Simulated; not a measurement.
# S3Cu2Sc2, a composed functional: a self-consistent calculation at fixed positions

Program: an electronic-structure code (development build), plane waves with its own PAW datasets. The cell is a crystal's, with a point defect. It was generated, and needn't be a real material.

## Input

Lengths are in Å, energies in eV and positions fractional. Keys for the starting density, mixing and convergence are left out.

```yaml
crystal:
  lattice:
    - [5.624565, 3.241976, 0.057309]
    - [-1.90571, 3.295417, -0.076813]
    - [0.109538, -0.081635, 6.391489]
  atoms:
    - { symbol: S, position: [0.164162, 0.505184, 0.773151] }
    - { symbol: S, position: [0.335379, 0.005602, 0.249551] }
    - { symbol: S, position: [0.838701, 0.50266, 0.266296] }
    - { symbol: Cu, position: [0.166215, 0.498785, 0.40784] }
    - { symbol: Cu, position: [0.67538, 0.01918, 0.417682] }
    - { symbol: Sc, position: [0.005636, 0.001055, 0.983216] }
    - { symbol: Sc, position: [0.500475, 0.494503, 0.994051] }
kpoints:
  mp_grid: { grid: [2, 3, 2], shift: [0, 0, 0] }
magnetization:
  spin_polarized: false
scf:
  occupations: { method: fermi_dirac }
hamiltonian:
  pseudopotentials: { kind: paw }
  xc:
    exchange: pbe
    correlation: pbe
    exx: [{ coeff: 0.346, omega: 0.669 }, { coeff: 0.1 }]
basis:
  ecutwfc: 420
```

## Result

The hybrid ran on the mesh above. Its free energy and density were then corrected to a 3×5×3 mesh, by adding the change that a PBE run showed between the two meshes.

- Free energy: -20234.9594 eV per cell, -2890.7085 eV per atom (its zero depends on the PAW datasets)
- Valence electrons: 78
- k-points at the start of the run: 8
- Spin: not polarised

Electrons near each atom are the smooth valence density's integral over a sphere (radii in Å: S 1.32, Cu 1.40, Sc 1.40). The spheres may overlap, only waves up to 11 Å⁻¹ are summed, and the values aren't ionic charges.

| Atom | Electrons |
|---|---|
| S 1 | 5.45 |
| S 2 | 5.44 |
| S 3 | 5.44 |
| Cu 4 | 18.60 |
| Cu 5 | 18.36 |
| Sc 6 | 9.31 |
| Sc 7 | 9.20 |

Long-wave Fourier components of the smooth valence density, as its integral over the cell times exp(-iG·r), in electrons:

| h k l | d, Å | Re | Im |
|---|---|---|---|
| 1 0 0 | 6.491 | 3.58 | -4.14 |
| 0 0 1 | 6.387 | -11.5 | -22.2 |
| 1 0 1 | 4.593 | 2.57 | -0.24 |
| 1 0 -1 | 4.514 | -3.42 | -3.77 |
| 0 1 0 | 3.804 | -3.62 | -2.28 |
| 0 1 -1 | 3.327 | 0.67 | 3.15 |
| 1 -1 0 | 3.284 | -7.53 | 22.7 |
| 1 1 0 | 3.281 | -4.55 | 24.9 |
| 2 0 0 | 3.246 | -7.62 | -23.3 |
| 0 1 1 | 3.213 | -1.60 | -0.16 |
| 0 0 2 | 3.193 | 18.0 | 29.9 |
| 1 -1 1 | 2.973 | 31.4 | -11.0 |
| 1 1 -1 | 2.949 | 15.5 | -30.6 |
| 2 0 1 | 2.914 | 19.4 | 29.6 |

This state isn't known to be the ground state.
